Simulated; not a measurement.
# F8Cs2As2, r2SCAN: a self-consistent calculation at fixed positions

Program: an electronic-structure code (development build), plane waves with its own PAW datasets. The cell is strained, with displaced atoms. It was generated, and needn't be a real material.

## Input

Lengths are in Å, energies in eV and positions fractional. Keys for the starting density, mixing and convergence are left out.

```yaml
crystal:
  lattice:
    - [6.875199, 0.015297, 0.087307]
    - [0.011298, 4.954243, -0.036759]
    - [-3.199861, -0.066789, 8.137465]
  atoms:
    - { symbol: F, position: [0.557083, 0.971378, 0.691536] }
    - { symbol: F, position: [0.45533, 0.472806, 0.280551] }
    - { symbol: Cs, position: [0.114739, 0.816685, 0.7982] }
    - { symbol: Cs, position: [0.892094, 0.315384, 0.21257] }
    - { symbol: F, position: [0.503593, 0.371774, 0.871084] }
    - { symbol: F, position: [0.51246, 0.859928, 0.146174] }
    - { symbol: As, position: [0.511508, 0.344128, 0.671417] }
    - { symbol: As, position: [0.466499, 0.772759, 0.321226] }
    - { symbol: F, position: [0.839824, 0.349624, 0.831401] }
    - { symbol: F, position: [0.160844, 0.815809, 0.171869] }
    - { symbol: F, position: [0.232025, 0.309004, 0.586071] }
    - { symbol: F, position: [0.775252, 0.791021, 0.420912] }
kpoints:
  mp_grid: { grid: [3, 4, 3], shift: [0.5, 0.5, 0.5] }
magnetization:
  spin_polarized: false
scf:
  occupations: { method: gaussian, width: 0.2098 }
  lower_state_search: "off"
hamiltonian:
  pseudopotentials: { kind: paw }
  xc: r2scan
basis:
  ecutwfc: 500
```

## Result

- Free energy: -27584.9867 eV per cell, -2298.7489 eV per atom (its zero depends on the PAW datasets)
- Energy extrapolated to zero smearing: -27584.9867 eV per cell
- Valence electrons: 104
- k-points at the start of the run: 18
- Spin: not polarised

Electrons near each atom are the smooth valence density's integral over a sphere (radii in Å: F 0.96, Cs 1.40, As 1.40). The spheres may overlap, only waves up to 11 Å⁻¹ are summed, and the values aren't ionic charges.

| Atom | Electrons |
|---|---|
| F 1 | 6.70 |
| F 2 | 7.01 |
| Cs 3 | 6.67 |
| Cs 4 | 6.67 |
| F 5 | 6.76 |
| F 6 | 6.80 |
| As 7 | 14.75 |
| As 8 | 16.21 |
| F 9 | 6.68 |
| F 10 | 6.71 |
| F 11 | 6.75 |
| F 12 | 6.71 |

Long-wave Fourier components of the smooth valence density, as its integral over the cell times exp(-iG·r), in electrons:

| h k l | d, Å | Re | Im |
|---|---|---|---|
| 0 0 1 | 8.177 | -8.70 | -0.98 |
| 1 0 0 | 6.430 | -32.6 | -0.75 |
| 1 0 -1 | 6.241 | 13.4 | -0.27 |
| 0 1 0 | 4.954 | -7.16 | 3.42 |
| 1 0 1 | 4.360 | 6.21 | 0.81 |
| 0 1 -1 | 4.265 | -29.9 | 4.70 |
| 0 1 1 | 4.209 | 31.4 | -6.20 |
| 1 0 -2 | 4.186 | 27.2 | -1.48 |
| 0 0 2 | 4.088 | -34.2 | -1.72 |
| 1 -1 0 | 3.926 | -0.57 | 0.81 |
| 1 1 0 | 3.922 | 9.38 | -2.21 |
| 1 1 -1 | 3.900 | 36.2 | -6.28 |
| 1 -1 -1 | 3.861 | -39.1 | -11.2 |
| 2 0 -1 | 3.435 | -7.33 | -0.64 |

This state isn't known to be the ground state.
